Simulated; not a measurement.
# Te2Sb4Se4, PBE0: a self-consistent calculation at fixed positions

Program: an electronic-structure code (development build), plane waves with its own PAW datasets. The cell is a known structure type with other elements put in, at an estimated volume. It was generated, and needn't be a real material.

## Input

Lengths are in Å, energies in eV and positions fractional. Keys for the starting density, mixing and convergence are left out.

```yaml
crystal:
  lattice:
    - [0.0, 7.644253, 0.0]
    - [7.644253, 0.0, 0.0]
    - [3.822126, 3.822126, -5.642913]
  atoms:
    - { symbol: Te, position: [0.021, 0.021, 0.958] }
    - { symbol: Te, position: [0.771, 0.271, 0.458] }
    - { symbol: Sb, position: [0.61, 0.41, 0.18] }
    - { symbol: Sb, position: [0.16, 0.46, 0.68] }
    - { symbol: Sb, position: [0.21, 0.41, 0.18] }
    - { symbol: Sb, position: [0.16, 0.86, 0.68] }
    - { symbol: Se, position: [0.95, 0.67, 0.66] }
    - { symbol: Se, position: [0.42, 0.64, 0.16] }
    - { symbol: Se, position: [0.39, 0.67, 0.66] }
    - { symbol: Se, position: [0.42, 0.2, 0.16] }
kpoints:
  mp_grid: { grid: [2, 2, 2], shift: [0, 0, 0] }
magnetization:
  spin_polarized: false
scf:
  occupations: { method: fermi_dirac }
hamiltonian:
  pseudopotentials: { kind: paw }
  xc: pbe0
basis:
  ecutwfc: 420
```

## Result

The hybrid ran on the mesh above. Its free energy and density were then corrected to a 3×3×3 mesh, by adding the change that a PBE run showed between the two meshes.

- Free energy: -61789.9481 eV per cell, -6178.9948 eV per atom (its zero depends on the PAW datasets)
- Valence electrons: 156
- k-points at the start of the run: 4
- Spin: not polarised

Electrons near each atom are the smooth valence density's integral over a sphere (radii in Å: Te 1.40, Sb 1.40, Se 1.40). The spheres may overlap, only waves up to 11 Å⁻¹ are summed, and the values aren't ionic charges.

| Atom | Electrons |
|---|---|
| Te 1 | 14.04 |
| Te 2 | 14.04 |
| Sb 3 | 13.50 |
| Sb 4 | 13.50 |
| Sb 5 | 13.50 |
| Sb 6 | 13.50 |
| Se 7 | 15.44 |
| Se 8 | 15.44 |
| Se 9 | 15.44 |
| Se 10 | 15.44 |

Long-wave Fourier components of the smooth valence density, as the integral over the cell of the density times exp(-iG·r), in electrons:

| h k l | d, Å | Re | Im |
|---|---|---|---|
| 0 1 0 | 6.329 | -32.8 | -0.07 |
| 1 0 0 | 6.329 | 0.07 | -32.8 |
| 0 1 1 | 6.329 | -32.8 | 0.07 |
| 1 0 1 | 6.329 | 0.07 | 32.8 |
| 1 1 0 | 3.903 | 32.6 | 13.8 |
| 1 -1 1 | 3.903 | 32.6 | -13.8 |
| 1 -1 -1 | 3.903 | 32.6 | 13.8 |
| 1 1 2 | 3.903 | 32.6 | -13.8 |
| 0 2 1 | 3.822 | 28.4 | 0.00 |
| 2 0 1 | 3.822 | 28.4 | 0.00 |
| 0 1 -1 | 3.375 | 44.7 | -18.8 |
| 1 0 -1 | 3.375 | -18.8 | -44.7 |
| 0 1 2 | 3.375 | 44.7 | 18.8 |
| 1 0 2 | 3.375 | -18.8 | 44.7 |

This state isn't known to be the ground state.
